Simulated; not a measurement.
# Pt2Al4Na3Br3, r2SCAN: a self-consistent calculation at fixed positions

Program: an electronic-structure code (development build), plane waves with its own PAW datasets. The cell is a stack of two films. It was generated, and needn't be a real material.

## Input

Lengths are in Å, energies in eV and positions fractional. Keys for the starting density, mixing and convergence are left out.

```yaml
crystal:
  lattice:
    - [4.274959, 0.030539, 0.008093]
    - [2.163927, 3.662436, -0.030254]
    - [0.034339, -0.168049, 18.243779]
  atoms:
    - { symbol: Pt, position: [0.853722, 0.287354, 0.158995] }
    - { symbol: Pt, position: [0.16235, 0.663905, 0.350185] }
    - { symbol: Al, position: [0.859673, 0.353454, 0.026508] }
    - { symbol: Al, position: [0.211312, 0.627898, 0.215769] }
    - { symbol: Al, position: [0.491878, 0.026079, 0.119534] }
    - { symbol: Al, position: [0.822049, 0.360691, 0.302805] }
    - { symbol: Na, position: [0.820192, 0.028904, 0.452032] }
    - { symbol: Na, position: [0.136045, 0.312516, 0.645796] }
    - { symbol: Na, position: [0.492366, 0.665075, 0.847939] }
    - { symbol: Br, position: [0.492111, 0.646553, 0.549031] }
    - { symbol: Br, position: [0.777156, 0.017395, 0.746381] }
    - { symbol: Br, position: [0.113352, 0.373298, 0.936138] }
kpoints:
  mp_grid: { grid: [5, 5, 1], shift: [0.5, 0.5, 0.5] }
magnetization:
  spin_polarized: false
scf:
  occupations: { method: fermi_dirac }
  lower_state_search: "off"
hamiltonian:
  pseudopotentials: { kind: paw }
  xc: r2scan
basis:
  ecutwfc: 500
```

## Result

- Free energy: -40089.3737 eV per cell, -3340.7811 eV per atom (its zero depends on the PAW datasets)
- Energy extrapolated to zero smearing: -40089.3195 eV per cell
- Valence electrons: 96
- k-points at the start of the run: 13
- Spin: not polarised

Electrons near each atom are the smooth valence density's integral over a sphere (radii in Å: Pt 1.40, Al 1.40, Na 1.40, Br 1.40). The spheres may overlap, only waves up to 11 Å⁻¹ are summed, and the values aren't ionic charges.

| Atom | Electrons |
|---|---|
| Pt 1 | 17.33 |
| Pt 2 | 17.10 |
| Al 3 | 2.55 |
| Al 4 | 2.22 |
| Al 5 | 2.22 |
| Al 6 | 2.12 |
| Na 7 | 8.45 |
| Na 8 | 8.18 |
| Na 9 | 8.22 |
| Br 10 | 6.13 |
| Br 11 | 6.12 |
| Br 12 | 6.35 |

Long-wave Fourier components of the smooth valence density, as its integral over the cell times exp(-iG·r), in electrons:

| h k l | d, Å | Re | Im |
|---|---|---|---|
| 0 0 1 | 18.241 | -5.42 | -14.1 |
| 0 0 2 | 9.121 | -8.79 | 3.04 |
| 0 0 3 | 6.080 | -5.94 | -4.17 |
| 0 0 4 | 4.560 | -23.7 | 7.55 |
| 1 1 0 | 3.711 | 15.3 | -1.45 |
| 1 0 0 | 3.665 | 14.9 | 1.85 |
| 0 0 5 | 3.648 | 2.08 | 14.6 |
| 0 1 0 | 3.646 | -10.8 | -4.14 |
| 1 1 -1 | 3.641 | -9.52 | -2.63 |
| 1 1 1 | 3.632 | 3.29 | -32.2 |
| 1 0 1 | 3.602 | -0.11 | -7.49 |
| 0 1 -1 | 3.589 | -3.52 | -13.2 |
| 1 0 -1 | 3.584 | -6.84 | 20.8 |
| 0 1 1 | 3.563 | -6.35 | -6.75 |

This state isn't known to be the ground state.
